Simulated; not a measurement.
# Cu4Sb2, r2SCAN0: a self-consistent calculation at fixed positions

Program: an electronic-structure code (development build), plane waves with its own PAW datasets. The cell matches entry 9008317 of the Crystallography Open Database, at 1.005 times its volume per atom.

## Input

Lengths are in Å, energies in eV and positions fractional. Keys for the starting density, mixing and convergence are left out.

```yaml
crystal:
  lattice:
    - [4.007797, 0.0, 0.0]
    - [0.0, 4.007797, 0.0]
    - [0.0, 0.0, 6.115281]
  atoms:
    - { symbol: Cu, position: [0.0, 0.0, 0.0] }
    - { symbol: Cu, position: [0.5, 0.5, 0.0] }
    - { symbol: Sb, position: [0.5, 0.0, 0.7] }
    - { symbol: Sb, position: [0.0, 0.5, 0.3] }
    - { symbol: Cu, position: [0.5, 0.0, 0.27] }
    - { symbol: Cu, position: [0.0, 0.5, 0.73] }
kpoints:
  mp_grid: { grid: [3, 3, 2], shift: [0, 0, 0] }
magnetization:
  spin_polarized: false
scf:
  occupations: { method: fermi_dirac }
hamiltonian:
  pseudopotentials: { kind: paw }
  xc: r2scan0
basis:
  ecutwfc: 500
```

## Result

The hybrid ran on the mesh above. Its free energy and density were then corrected to a 5×5×3 mesh, by adding the change that an r2SCAN run showed between the two meshes.

- Free energy: -39514.4244 eV per cell, -6585.7374 eV per atom (its zero depends on the PAW datasets)
- Valence electrons: 106
- k-points at the start of the run: 6
- Spin: not polarised

Electrons near each atom are the smooth valence density's integral over a sphere (radii in Å: Cu 1.40, Sb 1.40). The spheres may overlap, only waves up to 11 Å⁻¹ are summed, and the values aren't ionic charges.

| Atom | Electrons |
|---|---|
| Cu 1 | 18.66 |
| Cu 2 | 18.66 |
| Sb 3 | 13.13 |
| Sb 4 | 13.13 |
| Cu 5 | 18.62 |
| Cu 6 | 18.62 |

Long-wave Fourier components of the smooth valence density, as its integral over the cell times exp(-iG·r), in electrons:

| h k l | d, Å | Re | Im |
|---|---|---|---|
| 0 0 1 | 6.115 | 22.9 | 0.00 |
| 0 1 1 | 3.352 | 0.00 | -12.0 |
| 0 1 -1 | 3.352 | 0.00 | 12.0 |
| 1 0 1 | 3.352 | 0.00 | 12.0 |
| 1 0 -1 | 3.352 | 0.00 | -12.0 |
| 0 0 2 | 3.058 | -13.6 | 0.00 |
| 1 1 0 | 2.834 | -16.9 | 0.00 |
| 1 -1 0 | 2.834 | -16.9 | 0.00 |
| 1 1 1 | 2.571 | 35.2 | 0.00 |
| 1 1 -1 | 2.571 | 35.2 | 0.00 |
| 1 -1 1 | 2.571 | 35.2 | 0.00 |
| 1 -1 -1 | 2.571 | 35.2 | 0.00 |
| 0 1 2 | 2.431 | 0.00 | -2.02 |
| 0 1 -2 | 2.431 | 0.00 | 2.02 |

This state isn't known to be the ground state.
